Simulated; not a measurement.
# O2AgRb2, a composed functional: a self-consistent calculation at fixed positions

Program: an electronic-structure code (development build), plane waves with its own PAW datasets. The cell is a known structure type with other elements put in, at an estimated volume. It was generated, and needn't be a real material.

## Input

Lengths are in Å, energies in eV and positions fractional. Keys for the starting density, mixing and convergence are left out.

```yaml
crystal:
  lattice:
    - [0.0, 4.210757, 0.0]
    - [4.210757, 0.0, 0.0]
    - [2.105379, 2.105379, -7.022768]
  atoms:
    - { symbol: O, position: [0.136, 0.136, 0.728] }
    - { symbol: O, position: [0.864, 0.864, 0.272] }
    - { symbol: Ag, position: [0.0, 0.0, 0.0] }
    - { symbol: Rb, position: [0.343, 0.343, 0.314] }
    - { symbol: Rb, position: [0.657, 0.657, 0.686] }
kpoints:
  mp_grid: { grid: [5, 5, 3], shift: [0.0, 0.0, 0.5] }
magnetization:
  spin_polarized: false
scf:
  occupations: { method: cold, width: 0.0207 }
  lower_state_search: "off"
hamiltonian:
  pseudopotentials: { kind: paw }
  xc: { exchange: b88, correlation: none }
basis:
  ecutwfc: 420
```

## Result

- Free energy: -15123.1455 eV per cell, -3024.6291 eV per atom (its zero depends on the PAW datasets)
- Energy extrapolated to zero smearing: -15123.1454 eV per cell
- Valence electrons: 49
- k-points at the start of the run: 24
- Spin: not polarised

Electrons near each atom are the smooth valence density's integral over a sphere (radii in Å: O 0.95, Ag 1.40, Rb 1.40). The spheres may overlap, only waves up to 11 Å⁻¹ are summed, and the values aren't ionic charges.

| Atom | Electrons |
|---|---|
| O 1 | 5.54 |
| O 2 | 5.54 |
| Ag 3 | 18.44 |
| Rb 4 | 7.46 |
| Rb 5 | 7.46 |

Long-wave Fourier components of the smooth valence density, as its integral over the cell times exp(-iG·r), in electrons:

| h k l | d, Å | Re | Im |
|---|---|---|---|
| 0 0 1 | 7.023 | 9.91 | 0.00 |
| 1 0 0 | 4.033 | 15.6 | 0.00 |
| 0 1 0 | 4.033 | 15.6 | 0.00 |
| 0 1 1 | 4.033 | 15.6 | 0.00 |
| 1 0 1 | 4.033 | 15.6 | 0.00 |
| 0 0 2 | 3.511 | -2.63 | 0.00 |
| 1 0 -1 | 3.131 | 13.8 | 0.00 |
| 0 1 2 | 3.131 | 13.8 | 0.00 |
| 0 1 -1 | 3.131 | 13.8 | 0.00 |
| 1 0 2 | 3.131 | 13.8 | 0.00 |
| 1 -1 0 | 2.978 | 29.6 | 0.00 |
| 1 1 1 | 2.978 | 29.6 | 0.00 |
| 1 1 0 | 2.741 | 7.53 | 0.00 |
| 1 -1 1 | 2.741 | 7.53 | 0.00 |

This state isn't known to be the ground state.
